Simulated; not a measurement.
# La6As6O24, r2SCAN: a self-consistent calculation at fixed positions

Program: an electronic-structure code (development build), plane waves with its own PAW datasets. The cell is a slab in vacuum. It was generated, and needn't be a real material.

## Input

Lengths are in Å, energies in eV and positions fractional. Keys for the starting density, mixing and convergence are left out.

```yaml
crystal:
  lattice:
    - [5.922619, 0.0, 0.0]
    - [-1.179963, 5.559286, 0.0]
    - [0.0, 0.0, 25.685004]
  atoms:
    - { symbol: La, position: [0.701351, 0.814921, 0.025385] }
    - { symbol: La, position: [0.272952, 0.233062, 0.209558] }
    - { symbol: La, position: [0.835093, 0.664521, 0.393602] }
    - { symbol: La, position: [0.863668, 0.643129, 0.161095] }
    - { symbol: La, position: [0.437798, 0.05483, 0.348036] }
    - { symbol: La, position: [0.002339, 0.493171, 0.533498] }
    - { symbol: As, position: [0.074309, 0.415981, 0.070473] }
    - { symbol: As, position: [0.654446, 0.842222, 0.253479] }
    - { symbol: As, position: [0.232622, 0.298438, 0.44604] }
    - { symbol: As, position: [0.475852, 0.018233, 0.117426] }
    - { symbol: As, position: [0.043961, 0.453778, 0.303951] }
    - { symbol: As, position: [0.609154, 0.900797, 0.489226] }
    - { symbol: O, position: [0.346452, 0.51722, 0.041613] }
    - { symbol: O, position: [0.904585, 0.935143, 0.225549] }
    - { symbol: O, position: [0.456064, 0.396808, 0.412821] }
    - { symbol: O, position: [0.449923, 0.053513, 0.055089] }
    - { symbol: O, position: [0.019011, 0.502371, 0.237272] }
    - { symbol: O, position: [0.58637, 0.935183, 0.423826] }
    - { symbol: O, position: [0.990185, 0.167935, 0.039407] }
    - { symbol: O, position: [0.555199, 0.587685, 0.222612] }
    - { symbol: O, position: [0.107483, 0.033274, 0.414798] }
    - { symbol: O, position: [0.635319, 0.834656, 0.120492] }
    - { symbol: O, position: [0.202492, 0.292315, 0.306401] }
    - { symbol: O, position: [0.79137, 0.728522, 0.491357] }
    - { symbol: O, position: [0.227608, 0.900616, 0.146559] }
    - { symbol: O, position: [0.804209, 0.352913, 0.327896] }
    - { symbol: O, position: [0.374299, 0.775364, 0.519141] }
    - { symbol: O, position: [0.907715, 0.584352, 0.065167] }
    - { symbol: O, position: [0.483993, 0.005384, 0.252085] }
    - { symbol: O, position: [0.054924, 0.456551, 0.43686] }
    - { symbol: O, position: [0.585666, 0.246805, 0.147075] }
    - { symbol: O, position: [0.148397, 0.706641, 0.33245] }
    - { symbol: O, position: [0.726817, 0.128701, 0.51898] }
    - { symbol: O, position: [0.105305, 0.384095, 0.134212] }
    - { symbol: O, position: [0.669747, 0.810524, 0.318787] }
    - { symbol: O, position: [0.255007, 0.25694, 0.50352] }
kpoints:
  mp_grid: { grid: [3, 3, 1], shift: [0.0, 0.5, 0.0] }
magnetization:
  spin_polarized: false
scf:
  occupations: { method: cold, width: 0.1423 }
  lower_state_search: "off"
hamiltonian:
  pseudopotentials: { kind: paw }
  xc: r2scan
basis:
  ecutwfc: 500
```

## Result

- Free energy: -80435.8352 eV per cell, -2234.3288 eV per atom (its zero depends on the PAW datasets)
- Energy extrapolated to zero smearing: -80435.8352 eV per cell
- Valence electrons: 300
- k-points at the start of the run: 5
- Spin: not polarised

Electrons near each atom are the smooth valence density's integral over a sphere (radii in Å: La 1.40, As 1.40, O 0.95). The spheres may overlap, only waves up to 11 Å⁻¹ are summed, and the values aren't ionic charges.

| Atom | Electrons |
|---|---|
| La 1 | 8.25 |
| La 2 | 8.29 |
| La 3 | 8.32 |
| La 4 | 8.44 |
| La 5 | 8.30 |
| La 6 | 8.20 |
| As 7 | 17.83 |
| As 8 | 18.10 |
| As 9 | 18.77 |
| As 10 | 18.62 |
| As 11 | 18.87 |
| As 12 | 18.07 |
| O 13 | 5.73 |
| O 14 | 5.93 |
| O 15 | 5.99 |
| O 16 | 5.88 |
| O 17 | 5.83 |
| O 18 | 5.87 |
| O 19 | 5.90 |
| O 20 | 5.93 |
| O 21 | 5.82 |
| O 22 | 6.11 |
| O 23 | 6.27 |
| O 24 | 5.98 |
| O 25 | 5.90 |
| O 26 | 6.05 |
| O 27 | 5.88 |
| O 28 | 6.13 |
| O 29 | 6.15 |
| O 30 | 6.10 |
| O 31 | 6.07 |
| O 32 | 5.97 |
| O 33 | 6.01 |
| O 34 | 5.90 |
| O 35 | 5.91 |
| O 36 | 6.08 |

Long-wave Fourier components of the smooth valence density, as its integral over the cell times exp(-iG·r), in electrons:

| h k l | d, Å | Re | Im |
|---|---|---|---|
| 0 0 1 | 25.685 | -30.6 | -167 |
| 0 0 2 | 12.842 | 29.5 | -13.1 |
| 0 0 3 | 8.562 | -30.8 | -45.8 |
| 0 0 4 | 6.421 | 27.9 | -24.0 |
| 1 0 0 | 5.794 | -0.72 | 0.28 |
| 1 0 1 | 5.652 | 1.04 | 2.02 |
| 1 0 -1 | 5.652 | 0.59 | 1.34 |
| 0 1 0 | 5.559 | -0.58 | 2.16 |
| 0 1 1 | 5.434 | 3.17 | 1.76 |
| 0 1 -1 | 5.434 | -2.25 | 0.17 |
| 1 0 2 | 5.281 | 1.89 | 0.59 |
| 1 0 -2 | 5.281 | -4.54 | -13.0 |
| 0 0 5 | 5.137 | -42.9 | -31.3 |
| 0 1 2 | 5.102 | 4.20 | -16.0 |

This state isn't known to be the ground state.
